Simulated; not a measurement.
# O7Be4Te, r2SCAN: a self-consistent calculation at fixed positions

Program: an electronic-structure code (development build), plane waves with its own PAW datasets. The cell is strained, with displaced atoms. It was generated, and needn't be a real material.

## Input

Lengths are in Å, energies in eV and positions fractional. Keys for the starting density, mixing and convergence are left out.

```yaml
crystal:
  lattice:
    - [-0.01482, 3.705229, 3.871128]
    - [3.797955, 0.01411, 3.842197]
    - [3.834351, 3.712695, -0.022285]
  atoms:
    - { symbol: O, position: [0.755131, 0.751706, 0.736897] }
    - { symbol: O, position: [0.765835, 0.240647, 0.254425] }
    - { symbol: O, position: [0.760236, 0.222882, 0.754717] }
    - { symbol: O, position: [0.25657, 0.746472, 0.741635] }
    - { symbol: O, position: [0.243794, 0.749431, 0.247437] }
    - { symbol: O, position: [0.747815, 0.729513, 0.268409] }
    - { symbol: O, position: [0.263729, 0.240178, 0.741301] }
    - { symbol: Be, position: [0.638786, 0.634173, 0.605943] }
    - { symbol: Be, position: [0.1273, 0.615531, 0.632142] }
    - { symbol: Be, position: [0.634142, 0.640577, 0.108377] }
    - { symbol: Be, position: [0.625072, 0.101852, 0.637178] }
    - { symbol: Te, position: [0.00237, 0.01689, 0.989316] }
kpoints:
  mp_grid: { grid: [4, 4, 4], shift: [0.5, 0.0, 0.0] }
magnetization:
  spin_polarized: false
scf:
  occupations: { method: fermi_dirac }
  lower_state_search: "off"
hamiltonian:
  pseudopotentials: { kind: paw }
  xc: r2scan
basis:
  ecutwfc: 500
```

## Result

- Free energy: -11357.2884 eV per cell, -946.4407 eV per atom (its zero depends on the PAW datasets)
- Energy extrapolated to zero smearing: -11357.2884 eV per cell
- Valence electrons: 66
- k-points at the start of the run: 32
- Spin: not polarised

Electrons near each atom are the smooth valence density's integral over a sphere (radii in Å: O 0.95, Be 1.31, Te 1.40). The spheres may overlap, only waves up to 11 Å⁻¹ are summed, and the values aren't ionic charges.

| Atom | Electrons |
|---|---|
| O 1 | 6.03 |
| O 2 | 5.90 |
| O 3 | 5.98 |
| O 4 | 5.88 |
| O 5 | 5.92 |
| O 6 | 5.92 |
| O 7 | 5.96 |
| Be 8 | 4.66 |
| Be 9 | 4.34 |
| Be 10 | 4.07 |
| Be 11 | 4.88 |
| Te 12 | 15.60 |

Long-wave Fourier components of the smooth valence density, as the integral over the cell of the density times exp(-iG·r), in electrons:

| h k l | d, Å | Re | Im |
|---|---|---|---|
| 0 0 1 | 4.408 | 8.79 | 7.45 |
| 1 0 0 | 4.396 | 10.9 | 6.56 |
| 1 1 1 | 4.375 | 9.87 | -7.22 |
| 0 1 0 | 4.353 | 11.1 | 5.73 |
| 1 1 0 | 3.868 | 15.4 | -1.23 |
| 0 1 1 | 3.823 | 15.6 | 0.14 |
| 1 0 1 | 3.702 | 15.4 | -0.79 |
| 1 0 -1 | 2.737 | 4.11 | -0.48 |
| 1 2 1 | 2.701 | 3.83 | -1.28 |
| 2 1 1 | 2.677 | 3.91 | -1.64 |
| 0 1 -1 | 2.672 | 4.02 | -3.52 |
| 1 1 2 | 2.667 | 4.02 | 0.03 |
| 1 -1 0 | 2.652 | 4.10 | 1.43 |
| 1 1 -1 | 2.329 | 9.52 | 2.35 |

This state isn't known to be the ground state.
